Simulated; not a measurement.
# SrFeO2, r2SCAN +U: a self-consistent calculation at fixed positions

Program: an electronic-structure code (development build), plane waves with its own PAW datasets. The cell is strained, with displaced atoms. It was generated, and needn't be a real material.

## Input

Lengths are in Å, energies in eV and positions fractional. Keys for the starting density, mixing and convergence are left out.

```yaml
crystal:
  lattice:
    - [3.957801, 0.023823, 0.000325]
    - [0.023823, 3.908893, -0.028635]
    - [0.000283, -0.024931, 3.418128]
  atoms:
    - { symbol: Sr, position: [0.495299, 0.505918, 0.526543] }
    - { symbol: Fe, position: [0.974298, 0.028367, 0.007634] }
    - { symbol: O, position: [0.507632, 0.996705, 0.982226] }
    - { symbol: O, position: [0.025433, 0.465334, 0.987847] }
kpoints:
  mp_grid: { grid: [5, 5, 5], shift: [0.5, 0.0, 0.5] }
magnetization:
  spin_polarized: true
scf:
  occupations: { method: cold, width: 0.1123 }
hamiltonian:
  pseudopotentials: { kind: paw }
  xc: r2scan
  hubbard:
    projectors: all-electron-ortho-atomic
    sites: [{ species: Fe, l: d, u_eff: 1.9 }]
basis:
  ecutwfc: 500
```

## Result

- Free energy: -9180.5252 eV per cell, -2295.1313 eV per atom (its zero depends on the PAW datasets)
- Energy extrapolated to zero smearing: -9180.5251 eV per cell
- Valence electrons: 38
- k-points at the start of the run: 63
- Spin: collinear
- Total spin moment of the cell: about 3.9 μB

Electrons near each atom are the smooth valence density's integral over a sphere (radii in Å: Sr 1.40, Fe 1.40, O 0.95). The spheres may overlap, only waves up to 11 Å⁻¹ are summed, and the values aren't ionic charges. The spin moments are the program's own, from other spheres that don't overlap.

| Atom | Electrons | Spin moment, μB |
|---|---|---|
| Sr 1 | 8.17 | 0.00 |
| Fe 2 | 16.29 | 3.06 |
| O 3 | 5.77 | 0.14 |
| O 4 | 5.82 | 0.15 |

Eigenvalues of the Hubbard occupation matrices (spin up; spin down):

- Fe 2 3d: 0.94 0.96 1.00 1.00 1.00; 0.06 0.09 0.13 0.22 0.84

Long-wave Fourier components of the smooth valence density, as the integral over the cell of the density times exp(-iG·r), in electrons:

| h k l | d, Å | Re | Im |
|---|---|---|---|
| 1 0 0 | 3.958 | 6.43 | 1.32 |
| 0 1 0 | 3.908 | 6.61 | -3.08 |
| 0 0 1 | 3.418 | 16.4 | 1.25 |
| 1 1 0 | 2.798 | 6.47 | -0.36 |
| 1 -1 0 | 2.764 | 6.09 | 5.84 |
| 0 1 -1 | 2.592 | 14.0 | -1.79 |
| 1 0 1 | 2.587 | 14.0 | 0.05 |
| 1 0 -1 | 2.586 | 13.7 | 2.57 |
| 0 1 1 | 2.554 | 13.7 | -3.67 |
| 1 1 -1 | 2.176 | -0.53 | 0.39 |
| 1 -1 1 | 2.160 | -0.74 | 3.73 |
| 1 1 1 | 2.154 | -0.46 | -0.84 |
| 1 -1 -1 | 2.138 | -0.68 | 4.82 |
| 2 0 0 | 1.979 | 16.1 | 1.58 |

This state isn't known to be the ground state.
